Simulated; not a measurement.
# BrB2Ir2, PBE0: a self-consistent calculation at fixed positions

Program: an electronic-structure code (development build), plane waves with its own PAW datasets. The cell is a known structure type with other elements put in, then strained and with its atoms displaced. It was generated, and needn't be a real material.

## Input

Lengths are in Å, energies in eV and positions fractional. Keys for the starting density, mixing and convergence are left out.

```yaml
crystal:
  lattice:
    - [0.082405, 3.832354, -0.005312]
    - [3.733221, 0.082405, 0.007949]
    - [1.897951, 1.96397, -4.515372]
  atoms:
    - { symbol: Br, position: [0.985964, 0.001956, 0.998761] }
    - { symbol: B, position: [0.404921, 0.383788, 0.221975] }
    - { symbol: B, position: [0.607863, 0.603635, 0.788159] }
    - { symbol: Ir, position: [0.70965, 0.306421, 0.525477], spin: 1.0 }
    - { symbol: Ir, position: [0.293181, 0.756655, 0.464828], spin: -1.0 }
kpoints:
  mp_grid: { grid: [5, 5, 4], shift: [0, 0, 0] }
magnetization:
  spin_polarized: true
scf:
  occupations: { method: fermi_dirac }
hamiltonian:
  pseudopotentials: { kind: paw }
  xc: pbe0
basis:
  ecutwfc: 420
```

## Result

- Free energy: -26960.9742 eV per cell, -5392.1948 eV per atom (its zero depends on the PAW datasets)
- Energy extrapolated to zero smearing: -26960.9673 eV per cell
- Valence electrons: 47
- k-points at the start of the run: 51
- Spin: collinear, with every site's spin moment under 0.01 μB

Electrons near each atom are the smooth valence density's integral over a sphere (radii in Å: Br 1.40, B 1.15, Ir 1.40). The spheres may overlap, only waves up to 11 Å⁻¹ are summed, and the values aren't ionic charges.

| Atom | Electrons |
|---|---|
| Br 1 | 6.10 |
| B 2 | 2.89 |
| B 3 | 2.88 |
| Ir 4 | 16.49 |
| Ir 5 | 16.45 |

Long-wave Fourier components of the smooth valence density, as its integral over the cell times exp(-iG·r), in electrons:

| h k l | d, Å | Re | Im |
|---|---|---|---|
| 0 0 1 | 4.517 | -20.4 | -0.79 |
| 1 0 1 | 3.530 | 2.67 | 0.55 |
| 1 0 0 | 3.522 | -5.10 | 0.45 |
| 0 1 0 | 3.454 | -2.54 | 0.55 |
| 0 1 1 | 3.443 | 8.47 | -1.32 |
| 1 1 1 | 2.732 | -13.2 | 3.32 |
| 1 -1 0 | 2.616 | -11.3 | -2.96 |
| 1 0 2 | 2.370 | 4.11 | 0.20 |
| 1 0 -1 | 2.364 | 8.85 | -0.16 |
| 0 1 -1 | 2.348 | 1.78 | 0.13 |
| 1 1 0 | 2.339 | 16.2 | -2.92 |
| 0 1 2 | 2.338 | -5.29 | 1.06 |
| 1 1 2 | 2.337 | 15.7 | -1.98 |
| 1 -1 1 | 2.269 | 14.9 | 3.12 |

This state isn't known to be the ground state.
